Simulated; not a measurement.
# Ir12, PBE: a self-consistent calculation at fixed positions

Program: an electronic-structure code (development build), plane waves with its own PAW datasets. The cell is a known structure type with other elements put in, then strained and with its atoms displaced. It was generated, and needn't be a real material.

## Input

Lengths are in Å, energies in eV and positions fractional. Keys for the starting density, mixing and convergence are left out.

```yaml
crystal:
  lattice:
    - [-4.879053, -0.062795, -0.136519]
    - [2.670254, 0.100888, 7.89074]
    - [2.495703, 4.246235, 0.105043]
  atoms:
    - { symbol: Ir, position: [0.033914, 0.091749, 0.240341] }
    - { symbol: Ir, position: [0.198399, 0.407641, 0.260607] }
    - { symbol: Ir, position: [0.948197, 0.909046, 0.750885] }
    - { symbol: Ir, position: [0.802883, 0.598596, 0.745472] }
    - { symbol: Ir, position: [0.464233, 0.249113, 0.914494] }
    - { symbol: Ir, position: [0.812184, 0.254217, 0.594532] }
    - { symbol: Ir, position: [0.539601, 0.756492, 0.082909] }
    - { symbol: Ir, position: [0.211151, 0.753325, 0.408089] }
    - { symbol: Ir, position: [0.497011, 0.996757, 0.248389] }
    - { symbol: Ir, position: [0.760971, 0.504815, 0.259903] }
    - { symbol: Ir, position: [0.492966, 0.997806, 0.750246] }
    - { symbol: Ir, position: [0.24727, 0.501153, 0.744671] }
kpoints:
  mp_grid: { grid: [5, 3, 4], shift: [0.0, 0.5, 0.5] }
magnetization:
  spin_polarized: false
scf:
  occupations: { method: fermi_dirac, width: 0.0925 }
  lower_state_search: "off"
hamiltonian:
  pseudopotentials: { kind: paw }
  xc: pbe
basis:
  ecutwfc: 420
```

## Result

- Free energy: -143209.2279 eV per cell, -11934.1023 eV per atom (its zero depends on the PAW datasets)
- Energy extrapolated to zero smearing: -143209.0432 eV per cell
- Valence electrons: 204
- k-points at the start of the run: 30
- Spin: not polarised

Electrons near each atom are the smooth valence density's integral over a sphere (radii in Å: Ir 1.40). The spheres may overlap, only waves up to 11 Å⁻¹ are summed, and the values aren't ionic charges.

| Atom | Electrons |
|---|---|
| Ir 1 | 16.38 |
| Ir 2 | 16.31 |
| Ir 3 | 16.43 |
| Ir 4 | 16.33 |
| Ir 5 | 16.46 |
| Ir 6 | 16.64 |
| Ir 7 | 16.57 |
| Ir 8 | 16.77 |
| Ir 9 | 17.32 |
| Ir 10 | 17.24 |
| Ir 11 | 17.28 |
| Ir 12 | 17.30 |

Long-wave Fourier components of the smooth valence density, as its integral over the cell times exp(-iG·r), in electrons:

| h k l | d, Å | Re | Im |
|---|---|---|---|
| 0 1 0 | 7.812 | 1.09 | 1.54 |
| 0 0 1 | 4.213 | -0.68 | 0.42 |
| 1 -1 -1 | 4.177 | 9.80 | -1.88 |
| 1 -1 0 | 4.072 | -13.7 | 2.36 |
| 1 0 -1 | 4.055 | -12.0 | 0.89 |
| 1 0 0 | 3.990 | -8.17 | 0.23 |
| 0 2 0 | 3.906 | 18.7 | 1.55 |
| 0 1 1 | 3.734 | 2.60 | -0.41 |
| 0 1 -1 | 3.683 | 4.18 | 0.08 |
| 1 -2 -1 | 3.398 | -9.27 | 0.12 |
| 1 -2 0 | 3.323 | -9.32 | 1.01 |
| 1 1 -1 | 3.209 | 10.4 | 1.42 |
| 1 1 0 | 3.193 | -10.5 | -1.60 |
| 0 2 1 | 2.888 | -1.03 | -1.78 |

This state isn't known to be the ground state.
